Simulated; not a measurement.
# Gd2, PBE: a self-consistent calculation at fixed positions

Program: an electronic-structure code (development build), plane waves with its own PAW datasets. The cell matches entry 9010991 of the Crystallography Open Database, at 0.980 times its volume per atom.

## Input

Lengths are in Å, energies in eV and positions fractional. Keys for the starting density, mixing and convergence are left out.

```yaml
crystal:
  lattice:
    - [3.61097943, 0.0, 0.0]
    - [-1.80548971, 3.12720154, 0.0]
    - [0.0, 0.0, 5.74280793]
  atoms:
    - { symbol: Gd, position: [0.33333, 0.66667, 0.25] }
    - { symbol: Gd, position: [0.66666, 0.33333, 0.75] }
kpoints:
  mp_grid: { grid: [6, 6, 3], shift: [0.0, 0.0, 0.5] }
magnetization:
  spin_polarized: true
scf:
  occupations: { method: fermi_dirac }
hamiltonian:
  pseudopotentials: { kind: paw }
  xc: pbe
basis:
  ecutwfc: 420
```

## Result

- Free energy: -18664.5102 eV per cell, -9332.2551 eV per atom (its zero depends on the PAW datasets)
- Energy extrapolated to zero smearing: -18664.4493 eV per cell
- Valence electrons: 36
- k-points at the start of the run: 56 (the crystal's symmetry wasn't imposed)
- Spin: collinear
- Total spin moment of the cell: about 0.0 μB

Electrons near each atom are the smooth valence density's integral over a sphere (radii in Å: Gd 1.40). The spheres may overlap, only waves up to 11 Å⁻¹ are summed, and the values aren't ionic charges. The spin moments are the program's own, from other spheres that don't overlap.

| Atom | Electrons | Spin moment, μB |
|---|---|---|
| Gd 1 | 15.75 | -7.23 |
| Gd 2 | 15.75 | 7.23 |

Long-wave Fourier components of the smooth valence density, as its integral over the cell times exp(-iG·r), in electrons:

| h k l | d, Å | Re | Im |
|---|---|---|---|
| 0 1 0 | 3.127 | -10.7 | 0.00 |
| 1 0 0 | 3.127 | -10.7 | 0.00 |
| 1 -1 0 | 3.127 | -10.7 | 0.00 |
| 0 0 2 | 2.871 | -19.9 | 0.00 |
| 0 1 1 | 2.746 | 16.6 | 0.00 |
| 0 1 -1 | 2.746 | -16.6 | 0.00 |
| 1 0 1 | 2.746 | -16.6 | 0.00 |
| 1 0 -1 | 2.746 | 16.6 | 0.00 |
| 1 -1 1 | 2.746 | 16.6 | 0.00 |
| 1 -1 -1 | 2.746 | -16.6 | 0.00 |
| 0 1 2 | 2.115 | 7.17 | 0.00 |
| 0 1 -2 | 2.115 | 7.17 | 0.00 |
| 1 0 2 | 2.115 | 7.17 | 0.00 |
| 1 0 -2 | 2.115 | 7.17 | 0.00 |

This state isn't known to be the ground state.
